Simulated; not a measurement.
# SiGdFe3, PBE with spin-orbit coupling: a self-consistent calculation at fixed positions

Program: an electronic-structure code (development build), plane waves with its own PAW datasets. The cell is a known structure type with other elements put in, at an estimated volume. It was generated, and needn't be a real material.

## Input

Lengths are in Å, energies in eV and positions fractional. Keys for the starting density, mixing and convergence are left out.

```yaml
crystal:
  lattice:
    - [4.361032, 0.0, 0.0]
    - [0.0, 4.361032, 0.0]
    - [0.0, 0.0, 4.361032]
  atoms:
    - { symbol: Si, position: [0.5, 0.5, 0.5] }
    - { symbol: Gd, position: [0.0, 0.0, 0.0], spin: 7, spin_axis: [0.0, 0.0, 1.0] }
    - { symbol: Fe, position: [0.0, 0.5, 0.5], spin: -4, spin_axis: [0.0, 0.0, 1.0] }
    - { symbol: Fe, position: [0.5, 0.0, 0.5], spin: 4, spin_axis: [0.0, 0.0, 1.0] }
    - { symbol: Fe, position: [0.5, 0.5, 0.0], spin: -4, spin_axis: [0.0, 0.0, 1.0] }
kpoints:
  mp_grid: { grid: [4, 4, 4], shift: [0.0, 0.0, 0.0] }
magnetization:
  noncollinear: true
  spin_orbit: true
scf:
  occupations: { method: fermi_dirac }
hamiltonian:
  pseudopotentials: { kind: paw_fr }
  xc: pbe
basis:
  ecutwfc: 420
```

## Result

- Free energy: -23419.3047 eV per cell, -4683.8609 eV per atom (its zero depends on the PAW datasets)
- Energy extrapolated to zero smearing: -23419.2029 eV per cell
- Valence electrons: 70
- k-points at the start of the run: 27
- Spin: spinor wavefunctions
- Total spin moment of the cell: about (0.0, 0.0, 4.7) μB

Electrons near each atom are the smooth valence density's integral over a sphere (radii in Å: Si 1.40, Gd 1.40, Fe 1.40). The spheres may overlap, only waves up to 11 Å⁻¹ are summed, and the values aren't ionic charges. The spin moments are the program's own, under a smooth weight round each atom that overlaps its neighbours', so an atom can show some of a neighbour's spin and they needn't add up to the total.

| Atom | Electrons | Spin moment (x, y, z), μB |
|---|---|---|
| Si 1 | 4.61 | 0.00, 0.00, -0.02 |
| Gd 2 | 15.68 | 0.00, 0.00, 6.69 |
| Fe 3 | 15.73 | 0.00, 0.00, -1.95 |
| Fe 4 | 15.76 | 0.00, 0.00, 1.42 |
| Fe 5 | 15.73 | 0.00, 0.00, -1.95 |

Long-wave Fourier components of the smooth valence density, as its integral over the cell times exp(-iG·r), in electrons:

| h k l | d, Å | Re | Im |
|---|---|---|---|
| 0 0 1 | 4.361 | -2.35 | 0.00 |
| 0 1 0 | 4.361 | -2.32 | 0.00 |
| 1 0 0 | 4.361 | -2.35 | 0.00 |
| 0 1 1 | 3.084 | 0.22 | 0.00 |
| 0 1 -1 | 3.084 | 0.22 | 0.00 |
| 1 0 1 | 3.084 | 0.25 | 0.00 |
| 1 0 -1 | 3.084 | 0.25 | 0.00 |
| 1 1 0 | 3.084 | 0.22 | 0.00 |
| 1 -1 0 | 3.084 | 0.22 | 0.00 |
| 1 1 1 | 2.518 | 38.7 | 0.00 |
| 1 1 -1 | 2.518 | 38.7 | 0.00 |
| 1 -1 1 | 2.518 | 38.7 | 0.00 |
| 1 -1 -1 | 2.518 | 38.7 | 0.00 |
| 0 0 2 | 2.180 | 34.7 | 0.00 |

A later search on this cell and these settings reached a state 31 meV per atom lower, so the state above isn't the ground state.
